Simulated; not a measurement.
# BiCl5, PBE: a self-consistent calculation at fixed positions

Program: an electronic-structure code (development build), plane waves with its own PAW datasets. The cell is a known structure type with other elements put in, at an estimated volume. It was generated, and needn't be a real material.

## Input

Lengths are in Å, energies in eV and positions fractional. Keys for the starting density, mixing and convergence are left out.

```yaml
crystal:
  lattice:
    - [0.0, 0.0, 5.2944]
    - [4.03651, -4.03651, 2.6472]
    - [4.03651, 4.03651, -2.6472]
  atoms:
    - { symbol: Bi, position: [0.0, 0.0, 0.0] }
    - { symbol: Cl, position: [0.5, 0.0, 0.0] }
    - { symbol: Cl, position: [0.095, 0.1909, 0.3809] }
    - { symbol: Cl, position: [0.2859, 0.6191, 0.1909] }
    - { symbol: Cl, position: [0.905, 0.8091, 0.6191] }
    - { symbol: Cl, position: [0.7141, 0.3809, 0.8091] }
kpoints:
  mp_grid: { grid: [4, 3, 3], shift: [0.0, 0.5, 0.5] }
magnetization:
  spin_polarized: false
scf:
  occupations: { method: fermi_dirac }
  lower_state_search: "off"
hamiltonian:
  pseudopotentials: { kind: paw }
  xc: pbe
basis:
  ecutwfc: 420
```

## Result

- Free energy: -17796.3429 eV per cell, -2966.0572 eV per atom (its zero depends on the PAW datasets)
- Energy extrapolated to zero smearing: -17796.3277 eV per cell
- Valence electrons: 50
- k-points at the start of the run: 19
- Spin: not polarised

Electrons near each atom are the smooth valence density's integral over a sphere (radii in Å: Bi 1.40, Cl 1.28). The spheres may overlap, only waves up to 11 Å⁻¹ are summed, and the values aren't ionic charges.

| Atom | Electrons |
|---|---|
| Bi 1 | 12.79 |
| Cl 2 | 6.21 |
| Cl 3 | 6.14 |
| Cl 4 | 6.14 |
| Cl 5 | 6.14 |
| Cl 6 | 6.14 |

Long-wave Fourier components of the smooth valence density, as its integral over the cell times exp(-iG·r), in electrons:

| h k l | d, Å | Re | Im |
|---|---|---|---|
| 0 0 1 | 5.708 | 13.4 | 0.00 |
| 0 1 0 | 5.708 | 13.4 | 0.00 |
| 1 0 0 | 4.427 | 11.6 | 0.00 |
| 1 0 -1 | 4.427 | 11.6 | 0.00 |
| 1 1 0 | 4.427 | 11.6 | 0.00 |
| 1 1 -1 | 4.427 | 11.6 | 0.00 |
| 0 1 1 | 4.037 | 9.45 | 0.00 |
| 0 1 -1 | 4.037 | 9.45 | 0.00 |
| 1 0 1 | 2.983 | -9.29 | 0.00 |
| 1 0 -2 | 2.983 | 6.22 | 0.00 |
| 1 1 1 | 2.983 | 6.22 | 0.00 |
| 1 1 -2 | 2.983 | -9.29 | 0.00 |
| 1 2 0 | 2.983 | -9.29 | 0.00 |
| 1 2 -1 | 2.983 | 6.22 | 0.00 |

This state isn't known to be the ground state.
